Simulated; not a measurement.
# HfBe, a composed functional: a self-consistent calculation at fixed positions

Program: an electronic-structure code (development build), plane waves with its own PAW datasets. The cell is a known structure type with other elements put in, at an estimated volume. It was generated, and needn't be a real material.

## Input

Lengths are in Å, energies in eV and positions fractional. Keys for the starting density, mixing and convergence are left out.

```yaml
crystal:
  lattice:
    - [0.0, 2.384595, 2.384595]
    - [2.384595, 0.0, 2.384595]
    - [2.384595, 2.384595, 0.0]
  atoms:
    - { symbol: Hf, position: [0.5, 0.5, 0.5] }
    - { symbol: Be, position: [0.0, 0.0, 0.0] }
kpoints:
  mp_grid: { grid: [4, 4, 4], shift: [0, 0, 0] }
magnetization:
  spin_polarized: false
scf:
  occupations: { method: fermi_dirac }
hamiltonian:
  pseudopotentials: { kind: paw }
  xc:
    exchange: pbe
    correlation: pbe
    exx: { coeff: 0.151, omega: 0.266 }
basis:
  ecutwfc: 420
```

## Result

The hybrid ran on the mesh above. Its free energy and density were then corrected to a 6×6×6 mesh, by adding the change that a PBE run showed between the two meshes.

- Free energy: -15813.0423 eV per cell, -7906.5211 eV per atom (its zero depends on the PAW datasets)
- Valence electrons: 28
- k-points at the start of the run: 8
- Spin: not polarised

Electrons near each atom are the smooth valence density's integral over a sphere (radii in Å: Hf 1.40, Be 1.31). The spheres may overlap, only waves up to 11 Å⁻¹ are summed, and the values aren't ionic charges.

| Atom | Electrons |
|---|---|
| Hf 1 | 24.27 |
| Be 2 | 2.58 |

Long-wave Fourier components of the smooth valence density, as its integral over the cell times exp(-iG·r), in electrons:

| h k l | d, Å | Re | Im |
|---|---|---|---|
| 0 0 1 | 2.753 | -15.9 | 0.00 |
| 0 1 0 | 2.753 | -15.9 | 0.00 |
| 1 0 0 | 2.753 | -15.9 | 0.00 |
| 1 1 1 | 2.753 | -15.9 | 0.00 |
| 0 1 1 | 2.385 | 14.7 | 0.00 |
| 1 0 1 | 2.385 | 14.7 | 0.00 |
| 1 1 0 | 2.385 | 14.7 | 0.00 |
| 0 1 -1 | 1.686 | 9.61 | 0.00 |
| 1 0 -1 | 1.686 | 9.61 | 0.00 |
| 1 1 2 | 1.686 | 9.61 | 0.00 |
| 1 2 1 | 1.686 | 9.61 | 0.00 |
| 1 -1 0 | 1.686 | 9.61 | 0.00 |
| 2 1 1 | 1.686 | 9.61 | 0.00 |
| 0 1 2 | 1.438 | -7.26 | 0.00 |

This state isn't known to be the ground state.
